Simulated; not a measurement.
# Sr2F2Rh2P2, a composed functional: a self-consistent calculation at fixed positions

Program: an electronic-structure code (development build), plane waves with its own PAW datasets. The cell is a known structure type with other elements put in, at an estimated volume. It was generated, and needn't be a real material.

## Input

Lengths are in Å, energies in eV and positions fractional. Keys for the starting density, mixing and convergence are left out.

```yaml
crystal:
  lattice:
    - [4.016193, 0.0, 0.0]
    - [0.0, 4.016193, 0.0]
    - [0.0, 0.0, 8.977078]
  atoms:
    - { symbol: Sr, position: [0.25, 0.25, 0.3424] }
    - { symbol: Sr, position: [0.75, 0.75, 0.6576] }
    - { symbol: F, position: [0.25, 0.75, 0.5] }
    - { symbol: F, position: [0.75, 0.25, 0.5] }
    - { symbol: Rh, position: [0.25, 0.75, 0.0] }
    - { symbol: Rh, position: [0.75, 0.25, 0.0] }
    - { symbol: P, position: [0.75, 0.75, 0.1642] }
    - { symbol: P, position: [0.25, 0.25, 0.8358] }
kpoints:
  mp_grid: { grid: [3, 3, 1], shift: [0, 0, 0] }
magnetization:
  spin_polarized: false
scf:
  occupations: { method: fermi_dirac }
hamiltonian:
  pseudopotentials: { kind: paw }
  xc:
    exchange: pbe
    correlation: pbe
    exx: { coeff: 0.231, omega: 0.109 }
basis:
  ecutwfc: 420
```

## Result

The hybrid ran on the mesh above. Its free energy and density were then corrected to a 5×5×2 mesh, by adding the change that a PBE run showed between the two meshes.

- Free energy: -23041.9851 eV per cell, -2880.2481 eV per atom (its zero depends on the PAW datasets)
- Valence electrons: 78
- k-points at the start of the run: 3
- Spin: not polarised

Electrons near each atom are the smooth valence density's integral over a sphere (radii in Å: Sr 1.40, F 0.96, Rh 1.40, P 1.39). The spheres may overlap, only waves up to 11 Å⁻¹ are summed, and the values aren't ionic charges.

| Atom | Electrons |
|---|---|
| Sr 1 | 8.05 |
| Sr 2 | 8.05 |
| F 3 | 6.77 |
| F 4 | 6.77 |
| Rh 5 | 16.30 |
| Rh 6 | 16.30 |
| P 7 | 4.59 |
| P 8 | 4.59 |

Long-wave Fourier components of the smooth valence density, as its integral over the cell times exp(-iG·r), in electrons:

| h k l | d, Å | Re | Im |
|---|---|---|---|
| 0 0 1 | 8.977 | 13.3 | 0.00 |
| 0 0 2 | 4.489 | 31.7 | 0.00 |
| 0 1 1 | 3.666 | -5.21 | 0.00 |
| 0 1 -1 | 3.666 | 5.21 | 0.00 |
| 1 0 1 | 3.666 | -5.21 | 0.00 |
| 1 0 -1 | 3.666 | 5.21 | 0.00 |
| 0 1 2 | 2.993 | 11.4 | 0.00 |
| 0 1 -2 | 2.993 | -11.4 | 0.00 |
| 1 0 2 | 2.993 | 11.4 | 0.00 |
| 1 0 -2 | 2.993 | -11.4 | 0.00 |
| 0 0 3 | 2.992 | 15.8 | 0.00 |
| 1 1 0 | 2.840 | 19.4 | 0.00 |
| 1 -1 0 | 2.840 | -19.4 | 0.00 |
| 1 1 1 | 2.708 | 12.1 | 0.00 |

This state isn't known to be the ground state.
